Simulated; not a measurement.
# GdC2Ni, PBE: a self-consistent calculation at fixed positions

Program: an electronic-structure code (development build), plane waves with its own PAW datasets. The cell is a known structure type with other elements put in, at an estimated volume. It was generated, and needn't be a real material.

## Input

Lengths are in Å, energies in eV and positions fractional. Keys for the starting density, mixing and convergence are left out.

```yaml
crystal:
  lattice:
    - [-3.605812, 0.0, 0.0]
    - [0.0, -2.279011, 3.054586]
    - [0.0, 2.279011, 3.054586]
  atoms:
    - { symbol: Gd, position: [0.0, 0.0, 0.0], spin: 5.59, spin_axis: [0.0, 0.0, 1.0] }
    - { symbol: C, position: [0.5, 0.145, 0.453] }
    - { symbol: C, position: [0.5, 0.453, 0.145] }
    - { symbol: Ni, position: [0.5, 0.622, 0.622], spin: 1.6, spin_axis: [1.0, 0.0, 0.0] }
kpoints:
  mp_grid: { grid: [5, 5, 5], shift: [0.0, 0.0, 0.0] }
magnetization:
  noncollinear: true
  spin_orbit: false
scf:
  occupations: { method: methfessel_paxton, width: 0.0332 }
hamiltonian:
  pseudopotentials: { kind: paw }
  xc: pbe
basis:
  ecutwfc: 420
```

## Result

The moments were held by a constraint that the input above leaves out: spin_locking {"lock_directions": true}.

- Free energy: -15674.9820 eV per cell, -3918.7455 eV per atom (its zero depends on the PAW datasets)
- Energy extrapolated to zero smearing: -15674.9821 eV per cell
- Valence electrons: 44
- k-points at the start of the run: 27
- Spin: spinor wavefunctions
- Total spin moment of the cell: about (0.0, 0.0, 7.0) μB

Electrons near each atom are the smooth valence density's integral over a sphere (radii in Å: Gd 1.40, C 1.06, Ni 1.38). The spheres may overlap, only waves up to 11 Å⁻¹ are summed, and the values aren't ionic charges. The spin moments are the program's own, under a smooth weight round each atom that overlaps its neighbours', so an atom can show some of a neighbour's spin and they needn't add up to the total.

| Atom | Electrons | Spin moment (x, y, z), μB |
|---|---|---|
| Gd 1 | 15.79 | 0.00, 0.00, 6.64 |
| C 2 | 4.15 | 0.00, 0.00, 0.02 |
| C 3 | 4.15 | 0.00, 0.00, 0.02 |
| Ni 4 | 18.36 | 0.00, 0.00, 0.02 |

Long-wave Fourier components of the smooth valence density, as its integral over the cell times exp(-iG·r), in electrons:

| h k l | d, Å | Re | Im |
|---|---|---|---|
| 0 0 1 | 3.653 | 0.50 | 7.30 |
| 0 1 0 | 3.653 | 0.50 | 7.30 |
| 1 0 0 | 3.606 | -8.17 | 0.00 |
| 0 1 1 | 3.055 | 7.11 | -11.0 |
| 1 0 1 | 2.566 | 18.6 | -6.59 |
| 1 0 -1 | 2.566 | 18.6 | 6.59 |
| 1 1 0 | 2.566 | 18.6 | -6.59 |
| 1 -1 0 | 2.566 | 18.6 | 6.59 |
| 1 1 1 | 2.331 | 10.3 | 9.80 |
| 1 -1 -1 | 2.331 | 10.3 | -9.80 |
| 0 1 -1 | 2.279 | 18.2 | 0.00 |
| 1 1 -1 | 1.927 | -3.14 | 0.00 |
| 1 -1 1 | 1.927 | -3.14 | 0.00 |
| 0 1 2 | 1.859 | 13.1 | 8.01 |
